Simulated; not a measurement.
# K2OsBr6, a composed functional +U: a self-consistent calculation at fixed positions

Program: an electronic-structure code (development build), plane waves with its own PAW datasets. The cell is strained, with displaced atoms. It was generated, and needn't be a real material.

## Input

Lengths are in Å, energies in eV and positions fractional. Keys for the starting density, mixing and convergence are left out.

```yaml
crystal:
  lattice:
    - [-0.340108, 5.197303, 5.152709]
    - [5.11078, -0.341698, 5.1543]
    - [4.901744, 4.989858, -0.132662]
  atoms:
    - { symbol: K, position: [0.238262, 0.269218, 0.225954] }
    - { symbol: K, position: [0.773482, 0.754014, 0.72523] }
    - { symbol: Os, position: [0.965523, 0.016319, 0.987478] }
    - { symbol: Br, position: [0.783287, 0.225353, 0.230797] }
    - { symbol: Br, position: [0.244868, 0.764695, 0.251476] }
    - { symbol: Br, position: [0.253524, 0.728804, 0.741787] }
    - { symbol: Br, position: [0.778785, 0.25462, 0.746038] }
    - { symbol: Br, position: [0.258872, 0.242599, 0.752291] }
    - { symbol: Br, position: [0.7355, 0.777116, 0.256298] }
kpoints:
  mp_grid: { grid: [3, 3, 3], shift: [0.0, 0.0, 0.0] }
magnetization:
  spin_polarized: false
scf:
  occupations: { method: cold, width: 0.0715 }
  lower_state_search: "off"
hamiltonian:
  pseudopotentials: { kind: paw }
  xc: { exchange: rpbe, correlation: lyp }
  hubbard: { projectors: atomic, sites: [{ species: Os, l: d, u_eff: 3.29 }] }
basis:
  ecutwfc: 420
```

## Result

- Free energy: -31210.7384 eV per cell, -3467.8598 eV per atom (its zero depends on the PAW datasets)
- Energy extrapolated to zero smearing: -31210.7390 eV per cell
- Valence electrons: 76
- k-points at the start of the run: 14
- Spin: not polarised

Electrons near each atom are the smooth valence density's integral over a sphere (radii in Å: K 1.40, Os 1.40, Br 1.40). The spheres may overlap, only waves up to 11 Å⁻¹ are summed, and the values aren't ionic charges.

| Atom | Electrons |
|---|---|
| K 1 | 7.79 |
| K 2 | 7.79 |
| Os 3 | 14.81 |
| Br 4 | 6.22 |
| Br 5 | 6.03 |
| Br 6 | 6.03 |
| Br 7 | 6.24 |
| Br 8 | 6.05 |
| Br 9 | 6.11 |

Eigenvalues of the Hubbard occupation matrices (for one spin):

- Os 3 5d: 0.63 0.66 0.67 0.94 0.98

Long-wave Fourier components of the smooth valence density, as its integral over the cell times exp(-iG·r), in electrons:

| h k l | d, Å | Re | Im |
|---|---|---|---|
| 1 0 0 | 6.232 | 16.5 | 2.41 |
| 0 1 0 | 6.232 | 14.7 | -1.30 |
| 0 0 1 | 5.909 | 13.5 | 1.10 |
| 1 1 1 | 5.711 | 12.9 | 2.18 |
| 1 0 1 | 5.241 | 9.13 | 2.44 |
| 1 1 0 | 5.217 | 9.17 | 2.40 |
| 0 1 1 | 5.154 | 9.44 | -5.26 |
| 1 -1 0 | 3.885 | 14.4 | 6.85 |
| 0 1 -1 | 3.750 | 14.2 | -3.38 |
| 1 0 -1 | 3.717 | 14.5 | -0.15 |
| 2 1 1 | 3.647 | 13.7 | 6.31 |
| 1 2 1 | 3.617 | 14.6 | -1.73 |
| 1 1 2 | 3.495 | 13.7 | 3.74 |
| 1 -1 1 | 3.268 | 11.5 | 4.17 |

This state isn't known to be the ground state.
